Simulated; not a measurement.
# Rb2NaCrF6, r2SCAN +U: a self-consistent calculation at fixed positions

Program: an electronic-structure code (development build), plane waves with its own PAW datasets. The cell matches entry 1532266 of the Crystallography Open Database, at 1.028 times its volume per atom.

## Input

Lengths are in Å, energies in eV and positions fractional. Keys for the starting density, mixing and convergence are left out.

```yaml
crystal:
  lattice:
    - [0.0, 4.248355, 4.248355]
    - [4.248355, 0.0, 4.248355]
    - [4.248355, 4.248355, 0.0]
  atoms:
    - { symbol: Rb, position: [0.25, 0.25, 0.25] }
    - { symbol: Rb, position: [0.75, 0.75, 0.75] }
    - { symbol: Na, position: [0.5, 0.5, 0.5] }
    - { symbol: Cr, position: [0.0, 0.0, 0.0] }
    - { symbol: F, position: [0.77, 0.23, 0.23] }
    - { symbol: F, position: [0.23, 0.77, 0.23] }
    - { symbol: F, position: [0.23, 0.77, 0.77] }
    - { symbol: F, position: [0.77, 0.23, 0.77] }
    - { symbol: F, position: [0.23, 0.23, 0.77] }
    - { symbol: F, position: [0.77, 0.77, 0.23] }
kpoints:
  mp_grid: { grid: [4, 4, 4], shift: [0.0, 0.0, 0.0] }
magnetization:
  spin_polarized: true
scf:
  occupations: { method: cold, width: 0.1793 }
hamiltonian:
  pseudopotentials: { kind: paw }
  xc: r2scan
  hubbard:
    projectors: all-electron-ortho-atomic
    sites: [{ species: Cr, l: d, u_eff: 2.12 }]
    double_counting: amf
basis:
  ecutwfc: 500
```

## Result

- Free energy: -16300.8294 eV per cell, -1630.0829 eV per atom (its zero depends on the PAW datasets)
- Energy extrapolated to zero smearing: -16300.8294 eV per cell
- Valence electrons: 83
- k-points at the start of the run: 8
- Spin: collinear
- Total spin moment of the cell: about -3.0 μB

Electrons near each atom are the smooth valence density's integral over a sphere (radii in Å: Rb 1.40, Na 1.40, Cr 1.40, F 0.96). The spheres may overlap, only waves up to 11 Å⁻¹ are summed, and the values aren't ionic charges. The spin moments are the program's own, from other spheres that don't overlap.

| Atom | Electrons | Spin moment, μB |
|---|---|---|
| Rb 1 | 7.46 | 0.00 |
| Rb 2 | 7.46 | 0.00 |
| Na 3 | 8.40 | 0.00 |
| Cr 4 | 13.87 | -2.37 |
| F 5 | 6.75 | -0.03 |
| F 6 | 6.75 | -0.03 |
| F 7 | 6.75 | -0.03 |
| F 8 | 6.75 | -0.03 |
| F 9 | 6.75 | -0.03 |
| F 10 | 6.75 | -0.03 |

Eigenvalues of the Hubbard occupation matrices (spin up; spin down):

- Cr 4 3d: 0.09 0.09 0.09 0.21 0.21; 0.21 0.21 0.98 0.98 0.98

Long-wave Fourier components of the smooth valence density, as its integral over the cell times exp(-iG·r), in electrons:

| h k l | d, Å | Re | Im |
|---|---|---|---|
| 0 1 0 | 4.906 | 8.62 | 0.00 |
| 1 0 0 | 4.906 | 8.62 | 0.00 |
| 1 1 1 | 4.906 | 8.62 | 0.00 |
| 0 0 1 | 4.906 | 8.62 | 0.00 |
| 0 1 1 | 4.248 | 19.6 | 0.00 |
| 1 0 1 | 4.248 | 19.6 | 0.00 |
| 1 1 0 | 4.248 | 19.6 | 0.00 |
| 1 -1 0 | 3.004 | 13.8 | 0.00 |
| 0 1 -1 | 3.004 | 13.8 | 0.00 |
| 1 0 -1 | 3.004 | 13.8 | 0.00 |
| 1 1 2 | 3.004 | 13.8 | 0.00 |
| 1 2 1 | 3.004 | 13.8 | 0.00 |
| 2 1 1 | 3.004 | 13.8 | 0.00 |
| 0 2 1 | 2.562 | 0.84 | 0.00 |

This state isn't known to be the ground state.
